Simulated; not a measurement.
# B4Gd2Co4, PBE: a self-consistent calculation at fixed positions

Program: an electronic-structure code (development build), plane waves with its own PAW datasets. The cell matches entry 1510995 of the Crystallography Open Database, at 1.001 times its volume per atom.

## Input

Lengths are in Å, energies in eV and positions fractional. Keys for the starting density, mixing and convergence are left out.

```yaml
crystal:
  lattice:
    - [-1.81451547, 1.81451547, 4.95440745]
    - [1.81451547, -1.81451547, 4.95440745]
    - [3.62903093, 3.62903093, -9.90881489]
  atoms:
    - { symbol: B, position: [0.375, 0.375, 0.0] }
    - { symbol: B, position: [0.375, 0.375, 0.5] }
    - { symbol: B, position: [0.625, 0.625, 0.0] }
    - { symbol: B, position: [0.625, 0.625, 0.5] }
    - { symbol: Gd, position: [0.0, 0.0, 0.0] }
    - { symbol: Gd, position: [0.0, 0.0, 0.5] }
    - { symbol: Co, position: [0.75, 0.25, 0.25] }
    - { symbol: Co, position: [0.75, 0.25, 0.75] }
    - { symbol: Co, position: [0.25, 0.75, 0.25] }
    - { symbol: Co, position: [0.25, 0.75, 0.75] }
kpoints:
  mp_grid: { grid: [5, 5, 4], shift: [0.0, 0.0, 0.0] }
magnetization:
  spin_polarized: true
scf:
  occupations: { method: fermi_dirac }
hamiltonian:
  pseudopotentials: { kind: paw }
  xc: pbe
basis:
  ecutwfc: 420
```

## Result

- Free energy: -39796.2623 eV per cell, -3979.6262 eV per atom (its zero depends on the PAW datasets)
- Energy extrapolated to zero smearing: -39796.1434 eV per cell
- Valence electrons: 116
- k-points at the start of the run: 33
- Spin: collinear
- Total spin moment of the cell: about 14.1 μB

Electrons near each atom are the smooth valence density's integral over a sphere (radii in Å: B 1.15, Gd 1.40, Co 1.39). The spheres may overlap, only waves up to 11 Å⁻¹ are summed, and the values aren't ionic charges. The spin moments are the program's own, from other spheres that don't overlap.

| Atom | Electrons | Spin moment, μB |
|---|---|---|
| B 1 | 2.67 | -0.01 |
| B 2 | 2.67 | -0.01 |
| B 3 | 2.67 | -0.01 |
| B 4 | 2.67 | -0.01 |
| Gd 5 | 15.83 | 6.94 |
| Gd 6 | 15.83 | 6.94 |
| Co 7 | 16.97 | -0.03 |
| Co 8 | 16.97 | -0.03 |
| Co 9 | 16.97 | -0.03 |
| Co 10 | 16.97 | -0.03 |

Long-wave Fourier components of the smooth valence density, as its integral over the cell times exp(-iG·r), in electrons:

| h k l | d, Å | Re | Im |
|---|---|---|---|
| 1 1 -2 | 4.954 | -31.9 | 0.00 |
| 1 0 0 | 3.408 | 18.4 | 0.00 |
| 1 0 -2 | 3.408 | 18.4 | 0.00 |
| 0 1 0 | 3.408 | 18.4 | 0.00 |
| 0 1 -2 | 3.408 | 18.4 | 0.00 |
| 1 -1 0 | 2.566 | -24.1 | 0.00 |
| 0 0 2 | 2.566 | -24.1 | 0.00 |
| 2 2 -4 | 2.477 | 58.2 | 0.00 |
| 2 1 -4 | 2.443 | 19.5 | 0.00 |
| 2 1 -2 | 2.443 | 19.5 | 0.00 |
| 1 2 -4 | 2.443 | 19.5 | 0.00 |
| 1 2 -2 | 2.443 | 19.5 | 0.00 |
| 2 0 -2 | 2.279 | 57.9 | 0.00 |
| 0 2 -2 | 2.279 | 57.9 | 0.00 |

This state isn't known to be the ground state.
